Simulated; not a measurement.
# SnAs2Br6K2, r2SCAN: a self-consistent calculation at fixed positions

Program: an electronic-structure code (development build), plane waves with its own PAW datasets. The cell is a known structure type with other elements put in, at an estimated volume. It was generated, and needn't be a real material.

## Input

Lengths are in Å, energies in eV and positions fractional. Keys for the starting density, mixing and convergence are left out.

```yaml
crystal:
  lattice:
    - [3.597392, 6.230863, 0.0]
    - [-3.597392, 6.230863, 0.0]
    - [0.0, 0.0, 7.716425]
  atoms:
    - { symbol: Sn, position: [0.0, 0.0, 0.0] }
    - { symbol: As, position: [0.3333, 0.3334, 0.0665] }
    - { symbol: As, position: [0.6667, 0.6666, 0.9335] }
    - { symbol: Br, position: [0.1163, 0.2205, 0.2262] }
    - { symbol: Br, position: [0.6632, 0.1163, 0.2262] }
    - { symbol: Br, position: [0.2205, 0.6632, 0.2262] }
    - { symbol: Br, position: [0.8837, 0.7795, 0.7738] }
    - { symbol: Br, position: [0.3368, 0.8837, 0.7738] }
    - { symbol: Br, position: [0.7795, 0.3368, 0.7738] }
    - { symbol: K, position: [0.3333, 0.3334, 0.6033] }
    - { symbol: K, position: [0.6667, 0.6666, 0.3967] }
kpoints:
  mp_grid: { grid: [3, 3, 3], shift: [0.0, 0.0, 0.5] }
magnetization:
  spin_polarized: false
scf:
  occupations: { method: fermi_dirac }
  lower_state_search: "off"
hamiltonian:
  pseudopotentials: { kind: paw }
  xc: r2scan
basis:
  ecutwfc: 500
```

## Result

- Free energy: -35612.5096 eV per cell, -3237.5009 eV per atom (its zero depends on the PAW datasets)
- Energy extrapolated to zero smearing: -35612.3618 eV per cell
- Valence electrons: 104
- k-points at the start of the run: 14
- Spin: not polarised

Electrons near each atom are the smooth valence density's integral over a sphere (radii in Å: Sn 1.40, As 1.40, Br 1.40, K 1.40). The spheres may overlap, only waves up to 11 Å⁻¹ are summed, and the values aren't ionic charges.

| Atom | Electrons |
|---|---|
| Sn 1 | 12.20 |
| As 2 | 14.03 |
| As 3 | 14.03 |
| Br 4 | 6.17 |
| Br 5 | 6.17 |
| Br 6 | 6.17 |
| Br 7 | 6.17 |
| Br 8 | 6.17 |
| Br 9 | 6.17 |
| K 10 | 7.80 |
| K 11 | 7.80 |

Long-wave Fourier components of the smooth valence density, as its integral over the cell times exp(-iG·r), in electrons:

| h k l | d, Å | Re | Im |
|---|---|---|---|
| 0 0 1 | 7.716 | 30.9 | 0.00 |
| 0 1 0 | 6.231 | -4.22 | 0.00 |
| 1 0 0 | 6.231 | -4.20 | 0.00 |
| 1 1 0 | 6.231 | -4.20 | 0.00 |
| 0 1 1 | 4.848 | -4.12 | 0.00 |
| 0 1 -1 | 4.848 | 14.8 | 0.00 |
| 1 0 1 | 4.848 | -4.12 | 0.00 |
| 1 0 -1 | 4.848 | 14.8 | 0.00 |
| 1 1 1 | 4.848 | 14.8 | 0.00 |
| 1 1 -1 | 4.848 | -4.12 | 0.00 |
| 0 0 2 | 3.858 | 4.62 | 0.00 |
| 1 -1 0 | 3.597 | 34.9 | 0.00 |
| 1 2 0 | 3.597 | 34.9 | 0.00 |
| 2 1 0 | 3.597 | 34.9 | 0.00 |

This state isn't known to be the ground state.
